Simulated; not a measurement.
# Ge2Ag2Na4O8, r2SCAN: a self-consistent calculation at fixed positions

Program: an electronic-structure code (development build), plane waves with its own PAW datasets. The cell is a slab in vacuum. It was generated, and needn't be a real material.

## Input

Lengths are in Å, energies in eV and positions fractional. Keys for the starting density, mixing and convergence are left out.

```yaml
crystal:
  lattice:
    - [7.148827, 0.0, 0.0]
    - [0.178184, -5.485652, 0.0]
    - [0.0, 0.0, 12.852073]
  atoms:
    - { symbol: Ge, position: [0.284745, 0.943496, 0.287614] }
    - { symbol: Ge, position: [0.748845, 0.475123, 0.13049] }
    - { symbol: Ag, position: [0.988569, 0.987525, 0.071635] }
    - { symbol: Ag, position: [0.496356, 0.440688, 0.355186] }
    - { symbol: Na, position: [0.247808, 0.483633, 0.135612] }
    - { symbol: Na, position: [0.758967, 0.97323, 0.284453] }
    - { symbol: Na, position: [0.009461, 0.478302, 0.349057] }
    - { symbol: Na, position: [0.49299, 0.95114, 0.08163] }
    - { symbol: O, position: [0.217389, 0.908269, 0.175028] }
    - { symbol: O, position: [0.713623, 0.35336, 0.263064] }
    - { symbol: O, position: [0.292503, 0.285474, 0.297718] }
    - { symbol: O, position: [0.776424, 0.835417, 0.127155] }
    - { symbol: O, position: [0.053918, 0.861727, 0.372423] }
    - { symbol: O, position: [0.5535, 0.41308, 0.066597] }
    - { symbol: O, position: [0.453995, 0.828835, 0.328905] }
    - { symbol: O, position: [0.951168, 0.310484, 0.090053] }
kpoints:
  mp_grid: { grid: [3, 4, 1], shift: [0.5, 0.0, 0.0] }
magnetization:
  spin_polarized: false
scf:
  occupations: { method: fermi_dirac }
  lower_state_search: "off"
hamiltonian:
  pseudopotentials: { kind: paw }
  xc: r2scan
basis:
  ecutwfc: 500
```

## Result

- Free energy: -34308.6635 eV per cell, -2144.2915 eV per atom (its zero depends on the PAW datasets)
- Energy extrapolated to zero smearing: -34308.4966 eV per cell
- Valence electrons: 150
- k-points at the start of the run: 7
- Spin: not polarised

Electrons near each atom are the smooth valence density's integral over a sphere (radii in Å: Ge 1.40, Ag 1.40, Na 1.40, O 0.95). The spheres may overlap, only waves up to 11 Å⁻¹ are summed, and the values aren't ionic charges.

| Atom | Electrons |
|---|---|
| Ge 1 | 16.55 |
| Ge 2 | 14.61 |
| Ag 3 | 18.71 |
| Ag 4 | 18.40 |
| Na 5 | 8.34 |
| Na 6 | 8.53 |
| Na 7 | 8.34 |
| Na 8 | 8.35 |
| O 9 | 5.99 |
| O 10 | 5.72 |
| O 11 | 5.75 |
| O 12 | 5.72 |
| O 13 | 5.53 |
| O 14 | 5.76 |
| O 15 | 6.11 |
| O 16 | 5.84 |

Long-wave Fourier components of the smooth valence density, as its integral over the cell times exp(-iG·r), in electrons:

| h k l | d, Å | Re | Im |
|---|---|---|---|
| 0 0 1 | 12.852 | 25.8 | -109 |
| 1 0 0 | 7.145 | -3.04 | 0.49 |
| 0 0 2 | 6.426 | -23.5 | -12.6 |
| 1 0 1 | 6.245 | 11.5 | 20.4 |
| 1 0 -1 | 6.245 | 17.6 | 6.78 |
| 0 1 0 | 5.486 | 2.61 | -1.47 |
| 0 1 1 | 5.045 | 11.5 | -1.54 |
| 0 1 -1 | 5.045 | 12.4 | -1.33 |
| 1 0 2 | 4.778 | 28.5 | -8.59 |
| 1 0 -2 | 4.778 | -4.02 | 26.7 |
| 1 1 0 | 4.421 | 25.0 | -8.81 |
| 1 -1 0 | 4.285 | 12.9 | -16.1 |
| 0 0 3 | 4.284 | 28.2 | -35.2 |
| 1 1 1 | 4.181 | -2.28 | -22.1 |

This state isn't known to be the ground state.
